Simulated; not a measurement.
# TiGaCo2, PBE: a self-consistent calculation at fixed positions

Program: an electronic-structure code (development build), plane waves with its own PAW datasets. The cell is disordered. It was generated, and needn't be a real material.

## Input

Lengths are in Å, energies in eV and positions fractional. Keys for the starting density, mixing and convergence are left out.

```yaml
crystal:
  lattice:
    - [3.062227, 0.263794, 0.014914]
    - [0.204934, 3.846467, -0.225095]
    - [-0.397936, 0.054706, 4.445823]
  atoms:
    - { symbol: Ti, position: [0.715668, 0.447622, 0.081221] }
    - { symbol: Ga, position: [0.131078, 0.928108, 0.858148] }
    - { symbol: Co, position: [0.500255, 0.983628, 0.382117] }
    - { symbol: Co, position: [0.063246, 0.425021, 0.600555] }
kpoints:
  mp_grid: { grid: [6, 5, 4], shift: [0.0, 0.5, 0.5] }
magnetization:
  spin_polarized: false
scf:
  occupations: { method: fermi_dirac }
  lower_state_search: "off"
hamiltonian:
  pseudopotentials: { kind: paw }
  xc: pbe
basis:
  ecutwfc: 420
```

## Result

- Free energy: -16534.7540 eV per cell, -4133.6885 eV per atom (its zero depends on the PAW datasets)
- Energy extrapolated to zero smearing: -16534.6814 eV per cell
- Valence electrons: 59
- k-points at the start of the run: 60
- Spin: not polarised

Electrons near each atom are the smooth valence density's integral over a sphere (radii in Å: Ti 1.40, Ga 1.40, Co 1.39). The spheres may overlap, only waves up to 11 Å⁻¹ are summed, and the values aren't ionic charges.

| Atom | Electrons |
|---|---|
| Ti 1 | 11.22 |
| Ga 2 | 12.70 |
| Co 3 | 16.84 |
| Co 4 | 17.08 |

Long-wave Fourier components of the smooth valence density, as the integral over the cell of the density times exp(-iG·r), in electrons:

| h k l | d, Å | Re | Im |
|---|---|---|---|
| 0 0 1 | 4.445 | -7.77 | 2.62 |
| 0 1 0 | 3.818 | 2.45 | -3.27 |
| 1 0 0 | 3.035 | 3.69 | -4.43 |
| 0 1 -1 | 2.955 | -1.06 | 9.50 |
| 0 1 1 | 2.841 | -0.90 | -1.33 |
| 1 0 -1 | 2.601 | -8.21 | -14.1 |
| 1 1 0 | 2.549 | -11.9 | -10.4 |
| 1 0 1 | 2.421 | 12.2 | 23.3 |
| 1 1 -1 | 2.304 | 24.0 | -9.57 |
| 1 -1 0 | 2.234 | -15.6 | -3.59 |
| 0 0 2 | 2.223 | 5.22 | 3.13 |
| 1 1 1 | 2.129 | 21.7 | 0.56 |
| 1 -1 -1 | 2.023 | 13.7 | -19.7 |
| 1 -1 1 | 1.970 | 11.7 | -10.2 |

This state isn't known to be the ground state. Spin polarisation was switched off, and a magnetic state may lie much lower.
